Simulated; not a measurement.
# GaBaGe, a composed functional: a self-consistent calculation at fixed positions

Program: an electronic-structure code (development build), plane waves with its own PAW datasets. The cell is a crystal's, with a point defect. It was generated, and needn't be a real material.

## Input

Lengths are in Å, energies in eV and positions fractional. Keys for the starting density, mixing and convergence are left out.

```yaml
crystal:
  lattice:
    - [2.209871, 3.786945, 0.032247]
    - [-2.205612, 3.784486, -0.007562]
    - [0.047933, 0.01716, 5.48829]
  atoms:
    - { symbol: Ga, position: [0.649899, 0.653666, 0.541718] }
    - { symbol: Ba, position: [0.008829, 0.011176, 0.980575] }
    - { symbol: Ge, position: [0.359419, 0.275472, 0.472893] }
kpoints:
  mp_grid: { grid: [3, 3, 2], shift: [0, 0, 0] }
magnetization:
  spin_polarized: false
scf:
  occupations: { method: fermi_dirac }
hamiltonian:
  pseudopotentials: { kind: paw }
  xc: { exchange: pbe, correlation: pbe, exx: { coeff: 0.231 } }
basis:
  ecutwfc: 420
```

## Result

The hybrid ran on the mesh above. Its free energy and density were then corrected to a 5×5×4 mesh, by adding the change that a PBE run showed between the two meshes.

- Free energy: -14033.5868 eV per cell, -4677.8623 eV per atom (its zero depends on the PAW datasets)
- Valence electrons: 37
- k-points at the start of the run: 10
- Spin: not polarised

Electrons near each atom are the smooth valence density's integral over a sphere (radii in Å: Ga 1.40, Ba 1.40, Ge 1.40). The spheres may overlap, only waves up to 11 Å⁻¹ are summed, and the values aren't ionic charges.

| Atom | Electrons |
|---|---|
| Ga 1 | 12.02 |
| Ba 2 | 7.33 |
| Ge 3 | 12.93 |

Long-wave Fourier components of the smooth valence density, as the integral over the cell of the density times exp(-iG·r), in electrons:

| h k l | d, Å | Re | Im |
|---|---|---|---|
| 0 0 1 | 5.488 | -16.4 | 1.73 |
| 1 0 0 | 3.816 | -8.11 | -0.48 |
| 0 1 0 | 3.812 | -2.76 | -2.78 |
| 1 1 0 | 3.786 | -5.84 | -2.04 |
| 1 0 1 | 3.160 | 12.0 | 0.21 |
| 0 1 -1 | 3.149 | 14.0 | 2.73 |
| 1 1 1 | 3.125 | 16.7 | 1.43 |
| 0 1 1 | 3.113 | 6.59 | 1.35 |
| 1 1 -1 | 3.107 | 9.35 | -0.06 |
| 1 0 -1 | 3.106 | 18.3 | 0.03 |
| 0 0 2 | 2.744 | 18.6 | -0.59 |
| 1 0 2 | 2.248 | -1.82 | 0.35 |
| 0 1 -2 | 2.240 | -9.03 | -4.25 |
| 1 1 2 | 2.228 | -11.0 | -0.87 |

This state isn't known to be the ground state.
